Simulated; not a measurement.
# Ta2I4O2, PBE with spin-orbit coupling: a self-consistent calculation at fixed positions

Program: an electronic-structure code (development build), plane waves with its own PAW datasets. The cell matches entry 2004011 of the Crystallography Open Database, at 1.000 times its volume per atom.

## Input

Lengths are in Å, energies in eV and positions fractional. Keys for the starting density, mixing and convergence are left out.

```yaml
crystal:
  lattice:
    - [0.0, 3.862967, 0.0]
    - [7.65283, -1.931483, 0.0]
    - [1.975455, 0.0, -7.201281]
  atoms:
    - { symbol: Ta, position: [0.00031, 0.00062, 0.7074] }
    - { symbol: Ta, position: [0.99969, 0.99938, 0.2926] }
    - { symbol: I, position: [0.12782, 0.25564, 0.9322] }
    - { symbol: I, position: [0.87218, 0.74436, 0.0678] }
    - { symbol: I, position: [0.15473, 0.30946, 0.4143] }
    - { symbol: I, position: [0.84527, 0.69054, 0.5857] }
    - { symbol: O, position: [0.4977, 0.9954, 0.707] }
    - { symbol: O, position: [0.5023, 0.0046, 0.293] }
kpoints:
  mp_grid: { grid: [5, 3, 3], shift: [0.0, 0.5, 0.5] }
magnetization:
  noncollinear: true
  spin_orbit: true
scf:
  occupations: { method: fermi_dirac }
hamiltonian:
  pseudopotentials: { kind: paw_fr }
  xc: pbe
basis:
  ecutwfc: 420
```

## Result

- Free energy: -51113.7373 eV per cell, -6389.2172 eV per atom (its zero depends on the PAW datasets)
- Energy extrapolated to zero smearing: -51113.7347 eV per cell
- Valence electrons: 106
- k-points at the start of the run: 23
- Spin: spinor wavefunctions, with every site's spin moment under 0.01 μB

Electrons near each atom are the smooth valence density's integral over a sphere (radii in Å: Ta 1.40, I 1.40, O 0.95). The spheres may overlap, only waves up to 11 Å⁻¹ are summed, and the values aren't ionic charges.

| Atom | Electrons |
|---|---|
| Ta 1 | 11.47 |
| Ta 2 | 11.47 |
| I 3 | 15.14 |
| I 4 | 15.14 |
| I 5 | 15.18 |
| I 6 | 15.18 |
| O 7 | 5.77 |
| O 8 | 5.77 |

Long-wave Fourier components of the smooth valence density, as the integral over the cell of the density times exp(-iG·r), in electrons:

| h k l | d, Å | Re | Im |
|---|---|---|---|
| 0 1 0 | 7.380 | 21.8 | 0.00 |
| 0 0 1 | 7.201 | -7.37 | 0.00 |
| 0 1 1 | 6.010 | -2.52 | 0.00 |
| 0 1 -1 | 4.584 | 1.55 | 0.00 |
| 1 0 0 | 3.737 | 36.0 | 0.00 |
| 1 -1 0 | 3.737 | 36.0 | 0.00 |
| 0 2 1 | 3.706 | -6.39 | 0.00 |
| 0 2 0 | 3.690 | -15.2 | 0.00 |
| 0 1 2 | 3.637 | 10.6 | 0.00 |
| 0 0 2 | 3.601 | 4.75 | 0.00 |
| 1 0 1 | 3.412 | -0.76 | 0.00 |
| 1 -1 -1 | 3.412 | -0.76 | 0.00 |
| 1 -1 1 | 3.230 | 4.40 | 0.00 |
| 1 0 -1 | 3.230 | 4.40 | 0.00 |

This state isn't known to be the ground state.
